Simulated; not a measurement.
# GdPt2, r2SCAN: a self-consistent calculation at fixed positions

Program: an electronic-structure code (development build), plane waves with its own PAW datasets. The cell is a known structure type with other elements put in, at an estimated volume. It was generated, and needn't be a real material.

## Input

Lengths are in Å, energies in eV and positions fractional. Keys for the starting density, mixing and convergence are left out.

```yaml
crystal:
  lattice:
    - [0.0, 3.028152, 3.028152]
    - [3.028152, 0.0, 3.028152]
    - [3.028152, 3.028152, 0.0]
  atoms:
    - { symbol: Gd, position: [0.0, 0.0, 0.0] }
    - { symbol: Pt, position: [0.25, 0.25, 0.25] }
    - { symbol: Pt, position: [0.75, 0.75, 0.75] }
kpoints:
  mp_grid: { grid: [5, 5, 5], shift: [0.0, 0.0, 0.0] }
magnetization:
  spin_polarized: false
scf:
  occupations: { method: methfessel_paxton, width: 0.0221 }
hamiltonian:
  pseudopotentials: { kind: paw }
  xc: r2scan
basis:
  ecutwfc: 500
```

## Result

- Free energy: -34411.9593 eV per cell, -11470.6531 eV per atom (its zero depends on the PAW datasets)
- Energy extrapolated to zero smearing: -34411.9591 eV per cell
- Valence electrons: 54
- k-points at the start of the run: 63 (the crystal's symmetry wasn't imposed)
- Spin: not polarised

Electrons near each atom are the smooth valence density's integral over a sphere (radii in Å: Gd 1.40, Pt 1.40). The spheres may overlap, only waves up to 11 Å⁻¹ are summed, and the values aren't ionic charges.

| Atom | Electrons |
|---|---|
| Gd 1 | 16.55 |
| Pt 2 | 17.23 |
| Pt 3 | 17.23 |

Long-wave Fourier components of the smooth valence density, as the integral over the cell of the density times exp(-iG·r), in electrons:

| h k l | d, Å | Re | Im |
|---|---|---|---|
| 0 0 1 | 3.497 | 11.8 | 0.00 |
| 0 1 0 | 3.497 | 11.8 | 0.00 |
| 1 0 0 | 3.497 | 11.8 | 0.00 |
| 1 1 1 | 3.497 | 11.8 | 0.00 |
| 0 1 1 | 3.028 | -11.3 | 0.00 |
| 1 0 1 | 3.028 | -11.3 | 0.00 |
| 1 1 0 | 3.028 | -11.3 | 0.00 |
| 1 2 1 | 2.141 | 21.6 | 0.00 |
| 2 1 1 | 2.141 | 21.6 | 0.00 |
| 0 1 -1 | 2.141 | 21.6 | 0.00 |
| 1 0 -1 | 2.141 | 21.6 | 0.00 |
| 1 1 2 | 2.141 | 21.6 | 0.00 |
| 1 -1 0 | 2.141 | 21.6 | 0.00 |
| 0 1 2 | 1.826 | 5.51 | 0.00 |

This state isn't known to be the ground state. Spin polarisation was switched off, and a magnetic state may lie much lower.
